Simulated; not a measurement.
# F6AuO2, PBE: a self-consistent calculation at fixed positions

Program: an electronic-structure code (development build), plane waves with its own PAW datasets. The cell matches entry 1510147 of the Crystallography Open Database, at 0.972 times its volume per atom.

## Input

Lengths are in Å, energies in eV and positions fractional. Keys for the starting density, mixing and convergence are left out.

```yaml
crystal:
  lattice:
    - [4.887246, 0.0, 0.0]
    - [-1.032324, 4.817411, 0.0]
    - [-0.054796, -1.007438, 4.85586]
  atoms:
    - { symbol: F, position: [0.306, 0.951, 0.202] }
    - { symbol: F, position: [0.694, 0.049, 0.798] }
    - { symbol: Au, position: [0.0, 0.0, 0.0] }
    - { symbol: F, position: [0.227, 0.318, 0.909] }
    - { symbol: F, position: [0.773, 0.682, 0.091] }
    - { symbol: O, position: [0.459, 0.569, 0.448] }
    - { symbol: O, position: [0.541, 0.431, 0.552] }
    - { symbol: F, position: [0.083, 0.764, 0.679] }
    - { symbol: F, position: [0.917, 0.236, 0.321] }
kpoints:
  mp_grid: { grid: [4, 4, 4], shift: [0.0, 0.0, 0.5] }
magnetization:
  spin_polarized: false
scf:
  occupations: { method: methfessel_paxton, width: 0.0249 }
  lower_state_search: "off"
hamiltonian:
  pseudopotentials: { kind: paw }
  xc: pbe
basis:
  ecutwfc: 420
```

## Result

- Free energy: -19117.7568 eV per cell, -2124.1952 eV per atom (its zero depends on the PAW datasets)
- Energy extrapolated to zero smearing: -19117.7563 eV per cell
- Valence electrons: 73
- k-points at the start of the run: 32
- Spin: not polarised

Electrons near each atom are the smooth valence density's integral over a sphere (radii in Å: F 0.96, Au 1.40, O 0.95). The spheres may overlap, only waves up to 11 Å⁻¹ are summed, and the values aren't ionic charges.

| Atom | Electrons |
|---|---|
| F 1 | 6.70 |
| F 2 | 6.70 |
| Au 3 | 19.14 |
| F 4 | 6.70 |
| F 5 | 6.70 |
| O 6 | 6.29 |
| O 7 | 6.29 |
| F 8 | 6.68 |
| F 9 | 6.68 |

Long-wave Fourier components of the smooth valence density, as its integral over the cell times exp(-iG·r), in electrons:

| h k l | d, Å | Re | Im |
|---|---|---|---|
| 0 0 1 | 4.856 | 14.5 | 0.00 |
| 1 0 0 | 4.772 | 13.7 | 0.00 |
| 0 1 0 | 4.717 | 13.8 | 0.00 |
| 0 1 -1 | 3.790 | 20.0 | 0.00 |
| 1 -1 0 | 3.788 | 18.0 | 0.00 |
| 1 0 -1 | 3.500 | 16.4 | 0.00 |
| 1 0 1 | 3.314 | 16.3 | 0.00 |
| 1 -1 1 | 3.177 | 12.8 | 0.00 |
| 0 1 1 | 3.085 | 17.4 | 0.00 |
| 1 1 0 | 3.042 | 14.8 | 0.00 |
| 1 -1 -1 | 2.827 | 13.1 | 0.00 |
| 1 1 -1 | 2.795 | 11.8 | 0.00 |
| 0 0 2 | 2.428 | 4.90 | 0.00 |
| 1 1 1 | 2.405 | -25.1 | 0.00 |

This state isn't known to be the ground state.
